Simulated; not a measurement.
# Cl6Mn4Cs2, a composed functional: a self-consistent calculation at fixed positions

Program: an electronic-structure code (development build), plane waves with its own PAW datasets. The cell is a known structure type with other elements put in, at an estimated volume. It was generated, and needn't be a real material.

## Input

Lengths are in Å, energies in eV and positions fractional. Keys for the starting density, mixing and convergence are left out.

```yaml
crystal:
  lattice:
    - [4.70875098, 5.89462201, 0.0]
    - [4.70875098, -5.89462201, 0.0]
    - [0.0, 0.0, -5.56714306]
  atoms:
    - { symbol: Cl, position: [0.616, 0.82, 0.75] }
    - { symbol: Cl, position: [0.384, 0.18, 0.25] }
    - { symbol: Cl, position: [0.82, 0.616, 0.25] }
    - { symbol: Cl, position: [0.18, 0.384, 0.75] }
    - { symbol: Mn, position: [0.836, 0.836, 0.0] }
    - { symbol: Mn, position: [0.164, 0.164, 0.5] }
    - { symbol: Mn, position: [0.164, 0.164, 0.0] }
    - { symbol: Mn, position: [0.836, 0.836, 0.5] }
    - { symbol: Cs, position: [0.683, 0.317, 0.75] }
    - { symbol: Cs, position: [0.317, 0.683, 0.25] }
    - { symbol: Cl, position: [0.12, 0.88, 0.75] }
    - { symbol: Cl, position: [0.88, 0.12, 0.25] }
kpoints:
  mp_grid: { grid: [3, 3, 3], shift: [0.0, 0.0, 0.0] }
magnetization:
  spin_polarized: false
scf:
  occupations: { method: fermi_dirac }
  lower_state_search: "off"
hamiltonian:
  pseudopotentials: { kind: paw }
  xc: { exchange: slater, correlation: pbe }
basis:
  ecutwfc: 420
```

## Result

- Free energy: -32300.4382 eV per cell, -2691.7032 eV per atom (its zero depends on the PAW datasets)
- Energy extrapolated to zero smearing: -32300.1458 eV per cell
- Valence electrons: 120
- k-points at the start of the run: 8
- Spin: not polarised

Electrons near each atom are the smooth valence density's integral over a sphere (radii in Å: Cl 1.28, Mn 1.40, Cs 1.40). The spheres may overlap, only waves up to 11 Å⁻¹ are summed, and the values aren't ionic charges.

| Atom | Electrons |
|---|---|
| Cl 1 | 6.36 |
| Cl 2 | 6.36 |
| Cl 3 | 6.36 |
| Cl 4 | 6.36 |
| Mn 5 | 14.76 |
| Mn 6 | 14.76 |
| Mn 7 | 14.76 |
| Mn 8 | 14.76 |
| Cs 9 | 6.64 |
| Cs 10 | 6.64 |
| Cl 11 | 6.15 |
| Cl 12 | 6.15 |

Long-wave Fourier components of the smooth valence density, as its integral over the cell times exp(-iG·r), in electrons:

| h k l | d, Å | Re | Im |
|---|---|---|---|
| 0 1 0 | 7.358 | 27.9 | 0.00 |
| 1 0 0 | 7.358 | 27.9 | 0.00 |
| 1 -1 0 | 5.895 | 52.6 | 0.00 |
| 1 1 0 | 4.709 | -22.1 | 0.00 |
| 0 1 1 | 4.440 | 0.19 | 0.00 |
| 0 1 -1 | 4.440 | -0.19 | 0.00 |
| 1 0 1 | 4.440 | -0.19 | 0.00 |
| 1 0 -1 | 4.440 | 0.19 | 0.00 |
| 1 -1 1 | 4.047 | -1.68 | 0.00 |
| 1 -1 -1 | 4.047 | 1.68 | 0.00 |
| 0 2 0 | 3.679 | -31.5 | 0.00 |
| 2 0 0 | 3.679 | -31.5 | 0.00 |
| 1 -2 0 | 3.627 | 27.1 | 0.00 |
| 2 -1 0 | 3.627 | 27.1 | 0.00 |

This state isn't known to be the ground state.
